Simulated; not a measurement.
# Sn2Co3S2, r2SCAN: a self-consistent calculation at fixed positions

Program: an electronic-structure code (development build), plane waves with its own PAW datasets. The cell is a known structure type with other elements put in, then strained and with its atoms displaced. It was generated, and needn't be a real material.

## Input

Lengths are in Å, energies in eV and positions fractional. Keys for the starting density, mixing and convergence are left out.

```yaml
crystal:
  lattice:
    - [-0.001378, -2.856312, 4.166813]
    - [2.578998, -1.579542, -4.210291]
    - [2.935823, 1.586407, 4.213336]
  atoms:
    - { symbol: Sn, position: [0.990981, 0.001403, 0.007426] }
    - { symbol: Co, position: [0.999653, 0.510139, 0.505082] }
    - { symbol: Co, position: [0.501131, 0.016288, 0.503099] }
    - { symbol: Co, position: [0.99853, 0.014132, 0.506711] }
    - { symbol: S, position: [0.730319, 0.274567, 0.836966] }
    - { symbol: S, position: [0.285466, 0.723592, 0.15648] }
    - { symbol: Sn, position: [0.507136, 0.514226, 0.500241] }
kpoints:
  mp_grid: { grid: [4, 4, 4], shift: [0.0, 0.0, 0.0] }
magnetization:
  spin_polarized: true
scf:
  occupations: { method: fermi_dirac }
hamiltonian:
  pseudopotentials: { kind: paw }
  xc: r2scan
basis:
  ecutwfc: 500
```

## Result

- Free energy: -29285.0952 eV per cell, -4183.5850 eV per atom (its zero depends on the PAW datasets)
- Energy extrapolated to zero smearing: -29285.0557 eV per cell
- Valence electrons: 91
- k-points at the start of the run: 36
- Spin: collinear
- Total spin moment of the cell: about 1.0 μB

Electrons near each atom are the smooth valence density's integral over a sphere (radii in Å: Sn 1.40, Co 1.39, S 1.32). The spheres may overlap, only waves up to 11 Å⁻¹ are summed, and the values aren't ionic charges. The spin moments are the program's own, from other spheres that don't overlap.

| Atom | Electrons | Spin moment, μB |
|---|---|---|
| Sn 1 | 12.23 | -0.01 |
| Co 2 | 17.51 | 0.41 |
| Co 3 | 17.45 | 0.39 |
| Co 4 | 17.56 | 0.40 |
| S 5 | 5.84 | 0.00 |
| S 6 | 5.69 | 0.00 |
| Sn 7 | 12.49 | -0.02 |

Long-wave Fourier components of the smooth valence density, as its integral over the cell times exp(-iG·r), in electrons:

| h k l | d, Å | Re | Im |
|---|---|---|---|
| 0 0 1 | 4.522 | -39.9 | 1.00 |
| 0 1 0 | 4.311 | 13.2 | -1.03 |
| 1 -1 1 | 4.196 | 12.6 | 0.59 |
| 1 0 0 | 4.139 | 13.1 | 1.36 |
| 1 -1 0 | 3.725 | -1.38 | 0.54 |
| 1 0 1 | 3.720 | -1.24 | 0.33 |
| 0 1 -1 | 3.687 | -1.16 | 0.98 |
| 0 1 1 | 2.754 | 6.33 | 0.90 |
| 1 -1 2 | 2.679 | 5.65 | -0.47 |
| 1 0 -1 | 2.651 | 5.64 | -0.69 |
| 1 -2 1 | 2.591 | 6.22 | 0.19 |
| 1 1 0 | 2.563 | 6.13 | 0.32 |
| 2 -1 1 | 2.526 | 5.91 | -0.94 |
| 1 0 2 | 2.332 | 8.15 | -0.90 |

This state isn't known to be the ground state.
